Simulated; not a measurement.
# Ir4Cr8Se15, a composed functional: a self-consistent calculation at fixed positions

Program: an electronic-structure code (development build), plane waves with its own PAW datasets. The cell is a crystal's, with a point defect. It was generated, and needn't be a real material.

## Input

Lengths are in Å, energies in eV and positions fractional. Keys for the starting density, mixing and convergence are left out.

```yaml
crystal:
  lattice:
    - [6.338405, 7.278426, -0.005125]
    - [3.282174, -5.458169, -5.950255]
    - [-3.065826, 1.828589, -5.959697]
  atoms:
    - { symbol: Ir, position: [0.376116, 0.1329, 0.873812], spin: 1.0 }
    - { symbol: Ir, position: [0.868974, 0.619904, 0.382902], spin: -1.0 }
    - { symbol: Ir, position: [0.123641, 0.385526, 0.620556], spin: 1.0 }
    - { symbol: Ir, position: [0.625266, 0.873689, 0.121857], spin: -1.0 }
    - { symbol: Cr, position: [0.437691, 0.319375, 0.193931], spin: 3.0 }
    - { symbol: Cr, position: [0.947569, 0.831465, 0.693567], spin: -3.0 }
    - { symbol: Cr, position: [0.677683, 0.056778, 0.459924], spin: 3.0 }
    - { symbol: Cr, position: [0.199041, 0.569547, 0.949003], spin: -3.0 }
    - { symbol: Cr, position: [0.806657, 0.433769, 0.051677], spin: 3.0 }
    - { symbol: Cr, position: [0.306883, 0.921686, 0.551756], spin: -3.0 }
    - { symbol: Cr, position: [0.057806, 0.177373, 0.303508], spin: 3.0 }
    - { symbol: Cr, position: [0.551872, 0.674786, 0.804308], spin: -3.0 }
    - { symbol: Se, position: [0.46298, 0.016212, 0.249863] }
    - { symbol: Se, position: [0.962084, 0.528818, 0.746538] }
    - { symbol: Se, position: [0.713321, 0.773719, 0.491437] }
    - { symbol: Se, position: [0.28678, 0.230869, 0.507058] }
    - { symbol: Se, position: [0.794659, 0.73036, 0.01923] }
    - { symbol: Se, position: [0.04788, 0.474173, 0.263426] }
    - { symbol: Se, position: [0.548941, 0.978416, 0.763546] }
    - { symbol: Se, position: [0.566576, 0.379076, 0.866697] }
    - { symbol: Se, position: [0.06412, 0.873449, 0.35497] }
    - { symbol: Se, position: [0.818378, 0.131429, 0.115504] }
    - { symbol: Se, position: [0.314832, 0.620963, 0.613722] }
    - { symbol: Se, position: [0.679938, 0.368173, 0.38836] }
    - { symbol: Se, position: [0.181404, 0.87518, 0.878362] }
    - { symbol: Se, position: [0.929456, 0.125318, 0.630647] }
    - { symbol: Se, position: [0.430359, 0.623407, 0.132945] }
kpoints:
  mp_grid: { grid: [2, 3, 3], shift: [0.5, 0.5, 0.0] }
magnetization:
  spin_polarized: true
scf:
  occupations: { method: fermi_dirac, width: 0.0682 }
hamiltonian:
  pseudopotentials: { kind: paw }
  xc: { exchange: { b88: 0.48, slater: 0.52 }, correlation: lda }
basis:
  ecutwfc: 420
```

## Result

- Free energy: -156065.6372 eV per cell, -5780.2088 eV per atom (its zero depends on the PAW datasets)
- Energy extrapolated to zero smearing: -156065.5324 eV per cell
- Valence electrons: 420
- k-points at the start of the run: 9
- Spin: collinear

Electrons near each atom are the smooth valence density's integral over a sphere (radii in Å: Ir 1.40, Cr 1.40, Se 1.40). The spheres may overlap, only waves up to 11 Å⁻¹ are summed, and the values aren't ionic charges. The spin moments are the program's own, from other spheres that don't overlap.

| Atom | Electrons | Spin moment, μB |
|---|---|---|
| Ir 1 | 15.86 | -0.08 |
| Ir 2 | 16.04 | 0.02 |
| Ir 3 | 16.00 | 0.00 |
| Ir 4 | 16.05 | 0.03 |
| Cr 5 | 13.13 | 2.97 |
| Cr 6 | 13.28 | -2.75 |
| Cr 7 | 13.35 | 2.65 |
| Cr 8 | 13.19 | -2.90 |
| Cr 9 | 13.25 | 2.82 |
| Cr 10 | 13.21 | -2.85 |
| Cr 11 | 13.19 | 2.94 |
| Cr 12 | 13.26 | -2.82 |
| Se 13 | 15.21 | -0.01 |
| Se 14 | 15.20 | 0.01 |
| Se 15 | 15.22 | 0.03 |
| Se 16 | 15.17 | -0.03 |
| Se 17 | 15.19 | 0.02 |
| Se 18 | 15.18 | -0.01 |
| Se 19 | 15.21 | 0.01 |
| Se 20 | 15.14 | -0.06 |
| Se 21 | 15.08 | 0.05 |
| Se 22 | 15.05 | -0.10 |
| Se 23 | 15.16 | 0.10 |
| Se 24 | 15.08 | -0.11 |
| Se 25 | 15.09 | 0.10 |
| Se 26 | 15.07 | -0.07 |
| Se 27 | 15.14 | 0.04 |

Long-wave Fourier components of the smooth valence density, as its integral over the cell times exp(-iG·r), in electrons:

| h k l | d, Å | Re | Im |
|---|---|---|---|
| 1 0 0 | 9.399 | -4.45 | 13.6 |
| 0 1 0 | 8.242 | 0.64 | 16.0 |
| 1 -1 0 | 6.961 | -12.5 | -2.09 |
| 0 0 1 | 6.714 | -15.9 | -0.79 |
| 0 1 1 | 5.957 | -41.6 | 13.1 |
| 1 1 0 | 5.640 | -40.7 | 6.33 |
| 1 0 -1 | 5.558 | -67.1 | 13.7 |
| 1 -1 -1 | 5.507 | -10.7 | -3.98 |
| 1 0 1 | 5.373 | -5.67 | 12.3 |
| 2 0 0 | 4.699 | 11.3 | 4.03 |
| 0 1 -1 | 4.681 | 1.17 | 12.8 |
| 1 1 1 | 4.661 | 12.8 | 4.51 |
| 2 -1 0 | 4.508 | -4.04 | 7.90 |
| 1 -1 1 | 4.357 | -8.67 | -7.92 |

This state isn't known to be the ground state.
